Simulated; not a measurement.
# P2Sr2Ag2, a composed functional: a self-consistent calculation at fixed positions

Program: an electronic-structure code (development build), plane waves with its own PAW datasets. The cell is a known structure type with other elements put in, at an estimated volume, with no exact symmetry. It was generated, and needn't be a real material.

## Input

Lengths are in Å, energies in eV and positions fractional. Keys for the starting density, mixing and convergence are left out.

```yaml
crystal:
  lattice:
    - [4.43873098, 0.00704705, -0.09906691]
    - [-2.21326259, 3.88181982, 0.10544008]
    - [-0.18492174, 0.12050107, 8.58945421]
  atoms:
    - { symbol: P, position: [0.321754, 0.684902, 0.270175] }
    - { symbol: P, position: [0.661293, 0.310664, 0.750385] }
    - { symbol: Sr, position: [0.997338, 0.987482, 0.019784] }
    - { symbol: Sr, position: [0.93829, 0.933687, 0.509209] }
    - { symbol: Ag, position: [0.304258, 0.637103, 0.757227] }
    - { symbol: Ag, position: [0.663861, 0.348157, 0.252382] }
kpoints:
  mp_grid: { grid: [5, 5, 2], shift: [0.5, 0.5, 0.0] }
magnetization:
  spin_polarized: false
scf:
  occupations: { method: fermi_dirac }
  lower_state_search: "off"
hamiltonian:
  pseudopotentials: { kind: paw }
  xc: { exchange: b88, correlation: pbe }
basis:
  ecutwfc: 420
```

## Result

- Free energy: -23854.5852 eV per cell, -3975.7642 eV per atom (its zero depends on the PAW datasets)
- Energy extrapolated to zero smearing: -23854.5831 eV per cell
- Valence electrons: 68
- k-points at the start of the run: 26
- Spin: not polarised

Electrons near each atom are the smooth valence density's integral over a sphere (radii in Å: P 1.39, Sr 1.40, Ag 1.40). The spheres may overlap, only waves up to 11 Å⁻¹ are summed, and the values aren't ionic charges.

| Atom | Electrons |
|---|---|
| P 1 | 4.47 |
| P 2 | 4.45 |
| Sr 3 | 8.00 |
| Sr 4 | 8.02 |
| Ag 5 | 18.16 |
| Ag 6 | 18.17 |

Long-wave Fourier components of the smooth valence density, as the integral over the cell of the density times exp(-iG·r), in electrons:

| h k l | d, Å | Re | Im |
|---|---|---|---|
| 0 0 1 | 8.581 | -0.08 | -0.54 |
| 0 0 2 | 4.290 | -24.2 | 0.31 |
| 0 1 0 | 3.884 | -8.88 | 2.05 |
| 1 0 0 | 3.859 | -3.76 | 0.96 |
| 1 -1 0 | 3.845 | -4.83 | -1.39 |
| 1 -1 -1 | 3.579 | 21.2 | 1.89 |
| 0 1 1 | 3.577 | -17.3 | -2.83 |
| 1 0 -1 | 3.551 | -20.4 | -4.41 |
| 0 1 -1 | 3.501 | 17.7 | -0.09 |
| 1 0 1 | 3.488 | 21.1 | -0.55 |
| 1 -1 1 | 3.442 | -21.1 | -1.22 |
| 1 -1 -2 | 2.941 | 23.1 | 2.99 |
| 0 1 2 | 2.921 | 24.2 | 0.25 |
| 1 0 -2 | 2.904 | 19.1 | 5.11 |

This state isn't known to be the ground state.
